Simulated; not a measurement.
# Ag, a composed functional: a self-consistent calculation at fixed positions

Program: an electronic-structure code (development build), plane waves with its own PAW datasets. The system is an isolated atom, molecule or cluster in a periodic box.

## Input

Lengths are in Å, energies in eV and positions fractional. Keys for the starting density, mixing and convergence are left out.

```yaml
crystal:
  lattice:
    - [11.942172, 0.0, 0.0]
    - [0.0, 8.774671, 0.0]
    - [0.0, 0.0, 10.507334]
  atoms:
    - { symbol: Ag, position: [0.943527, 0.977861, 0.007202] }
kpoints:
  mp_grid: { grid: [1, 1, 1], shift: [0.0, 0.0, 0.0] }
magnetization:
  spin_polarized: false
scf:
  occupations: { method: fermi_dirac, width: 0.0778 }
  lower_state_search: "off"
hamiltonian:
  pseudopotentials: { kind: paw }
  xc:
    exchange: { pbe: { weight: 1.0, kappa: 0.598, mu: 0.2641 } }
    correlation: pbe
basis:
  ecutwfc: 420
```

## Result

- Free energy: -7614.6572 eV per cell, -7614.6572 eV per atom (its zero depends on the PAW datasets)
- Energy extrapolated to zero smearing: -7614.6033 eV per cell
- Valence electrons: 19
- k-points at the start of the run: 1
- Spin: not polarised

Electrons near each atom are the smooth valence density's integral over a sphere (radii in Å: Ag 1.40). The spheres may overlap, only waves up to 11 Å⁻¹ are summed, and the values aren't ionic charges.

| Atom | Electrons |
|---|---|
| Ag 1 | 17.79 |

Long-wave Fourier components of the smooth valence density, as its integral over the cell times exp(-iG·r), in electrons:

| h k l | d, Å | Re | Im |
|---|---|---|---|
| 1 0 0 | 11.942 | 17.3 | 6.40 |
| 0 0 1 | 10.507 | 18.3 | -0.83 |
| 0 1 0 | 8.775 | 17.8 | 2.49 |
| 1 0 1 | 7.889 | 16.9 | 5.41 |
| 1 0 -1 | 7.889 | 16.3 | 6.91 |
| 1 1 0 | 7.071 | 15.4 | 8.28 |
| 1 -1 0 | 7.071 | 17.1 | 3.74 |
| 0 1 1 | 6.735 | 17.2 | 1.62 |
| 0 1 -1 | 6.735 | 17.0 | 3.18 |
| 2 0 0 | 5.971 | 12.8 | 11.0 |
| 1 1 1 | 5.866 | 15.2 | 7.31 |
| 1 1 -1 | 5.866 | 14.5 | 8.66 |
| 1 -1 1 | 5.866 | 16.6 | 2.86 |
| 1 -1 -1 | 5.866 | 16.3 | 4.35 |

This state isn't known to be the ground state.
